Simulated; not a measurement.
# SbP2F8Cs, revPBE: a self-consistent calculation at fixed positions

Program: an electronic-structure code (development build), plane waves with its own PAW datasets. The cell is a known structure type with other elements put in, at an estimated volume. It was generated, and needn't be a real material.

## Input

Lengths are in Å, energies in eV and positions fractional. Keys for the starting density, mixing and convergence are left out.

```yaml
crystal:
  lattice:
    - [5.001868, 0.0, 0.0]
    - [-2.500934, 4.331748, 0.0]
    - [0.0, 0.0, 9.564986]
  atoms:
    - { symbol: Sb, position: [0.0, 0.0, 0.5] }
    - { symbol: P, position: [0.33333, 0.66667, 0.6881] }
    - { symbol: P, position: [0.66667, 0.33333, 0.3119] }
    - { symbol: F, position: [0.33333, 0.66667, 0.848] }
    - { symbol: F, position: [0.66667, 0.33333, 0.152] }
    - { symbol: F, position: [0.351, 0.056, 0.3754] }
    - { symbol: F, position: [0.944, 0.295, 0.3754] }
    - { symbol: F, position: [0.705, 0.649, 0.3754] }
    - { symbol: F, position: [0.649, 0.944, 0.6246] }
    - { symbol: F, position: [0.056, 0.705, 0.6246] }
    - { symbol: F, position: [0.295, 0.351, 0.6246] }
    - { symbol: Cs, position: [0.0, 0.0, 0.0] }
kpoints:
  mp_grid: { grid: [4, 4, 2], shift: [0.0, 0.0, 0.5] }
magnetization:
  spin_polarized: false
scf:
  occupations: { method: cold, width: 0.0294 }
  lower_state_search: "off"
hamiltonian:
  pseudopotentials: { kind: paw }
  xc: revpbe
basis:
  ecutwfc: 420
```

## Result

- Free energy: -20144.3186 eV per cell, -1678.6932 eV per atom (its zero depends on the PAW datasets)
- Energy extrapolated to zero smearing: -20144.3186 eV per cell
- Valence electrons: 90
- k-points at the start of the run: 6
- Spin: not polarised

Electrons near each atom are the smooth valence density's integral over a sphere (radii in Å: Sb 1.40, P 1.39, F 0.96, Cs 1.40). The spheres may overlap, only waves up to 11 Å⁻¹ are summed, and the values aren't ionic charges.

| Atom | Electrons |
|---|---|
| Sb 1 | 13.90 |
| P 2 | 9.25 |
| P 3 | 9.25 |
| F 4 | 6.88 |
| F 5 | 6.88 |
| F 6 | 6.91 |
| F 7 | 6.91 |
| F 8 | 6.91 |
| F 9 | 6.91 |
| F 10 | 6.91 |
| F 11 | 6.91 |
| Cs 12 | 6.71 |

Long-wave Fourier components of the smooth valence density, as its integral over the cell times exp(-iG·r), in electrons:

| h k l | d, Å | Re | Im |
|---|---|---|---|
| 0 0 1 | 9.565 | -30.5 | 0.00 |
| 0 0 2 | 4.782 | 8.66 | 0.00 |
| 0 1 0 | 4.332 | 8.03 | 0.00 |
| 1 0 0 | 4.332 | 8.03 | 0.00 |
| 1 -1 0 | 4.332 | 8.03 | 0.00 |
| 0 1 1 | 3.946 | -25.9 | 0.00 |
| 0 1 -1 | 3.946 | 7.48 | 0.00 |
| 1 0 1 | 3.946 | 7.48 | 0.00 |
| 1 0 -1 | 3.946 | -25.9 | 0.00 |
| 1 -1 1 | 3.946 | -25.9 | 0.00 |
| 1 -1 -1 | 3.946 | 7.48 | 0.00 |
| 0 1 2 | 3.211 | 14.7 | 0.00 |
| 0 1 -2 | 3.211 | 17.4 | 0.00 |
| 1 0 2 | 3.211 | 17.4 | 0.00 |

This state isn't known to be the ground state.
